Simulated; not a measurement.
# WOCl4, PBE0: a self-consistent calculation at fixed positions

Program: an electronic-structure code (development build), plane waves with its own PAW datasets. The cell matches entry 1537407 of the Crystallography Open Database, at 1.045 times its volume per atom.

## Input

Lengths are in Å, energies in eV and positions fractional. Keys for the starting density, mixing and convergence are left out.

```yaml
crystal:
  lattice:
    - [0.0, 0.0, 4.053883]
    - [4.302494, -4.302494, 2.026941]
    - [4.302494, 4.302494, -2.026941]
  atoms:
    - { symbol: W, position: [0.0, 0.0, 0.0] }
    - { symbol: O, position: [0.545, 0.0, 0.0] }
    - { symbol: Cl, position: [0.3373, 0.8085, 0.3253] }
    - { symbol: Cl, position: [0.1458, 0.6747, 0.8085] }
    - { symbol: Cl, position: [0.8205, 0.1915, 0.6747] }
    - { symbol: Cl, position: [0.012, 0.3253, 0.1915] }
kpoints:
  mp_grid: { grid: [3, 2, 2], shift: [0, 0, 0] }
magnetization:
  spin_polarized: false
scf:
  occupations: { method: fermi_dirac }
hamiltonian:
  pseudopotentials: { kind: paw }
  xc: pbe0
basis:
  ecutwfc: 420
```

## Result

The hybrid ran on the mesh above. Its free energy and density were then corrected to a 5×3×3 mesh, by adding the change that a PBE run showed between the two meshes.

- Free energy: -15275.9725 eV per cell, -2545.9954 eV per atom (its zero depends on the PAW datasets)
- Valence electrons: 48
- k-points at the start of the run: 8
- Spin: not polarised

Electrons near each atom are the smooth valence density's integral over a sphere (radii in Å: W 1.40, O 0.95, Cl 1.28). The spheres may overlap, only waves up to 11 Å⁻¹ are summed, and the values aren't ionic charges.

| Atom | Electrons |
|---|---|
| W 1 | 12.52 |
| O 2 | 5.69 |
| Cl 3 | 6.23 |
| Cl 4 | 6.23 |
| Cl 5 | 6.23 |
| Cl 6 | 6.23 |

Long-wave Fourier components of the smooth valence density, as its integral over the cell times exp(-iG·r), in electrons:

| h k l | d, Å | Re | Im |
|---|---|---|---|
| 0 0 1 | 6.085 | 15.8 | 0.00 |
| 0 1 0 | 6.085 | 15.8 | 0.00 |
| 0 1 -1 | 4.303 | 11.4 | 0.00 |
| 0 1 1 | 4.303 | 11.4 | 0.00 |
| 1 1 -1 | 3.667 | 10.5 | -2.19 |
| 1 0 0 | 3.667 | 10.5 | -2.19 |
| 1 0 -1 | 3.667 | 10.5 | -2.19 |
| 1 1 0 | 3.667 | 10.5 | -2.19 |
| 0 0 2 | 3.042 | 2.07 | 0.00 |
| 0 2 0 | 3.042 | 2.07 | 0.00 |
| 1 0 -2 | 2.791 | -6.93 | 6.25 |
| 1 1 -2 | 2.791 | 1.50 | 1.74 |
| 1 0 1 | 2.791 | 1.49 | 1.74 |
| 1 1 1 | 2.791 | -6.93 | 6.25 |

This state isn't known to be the ground state.
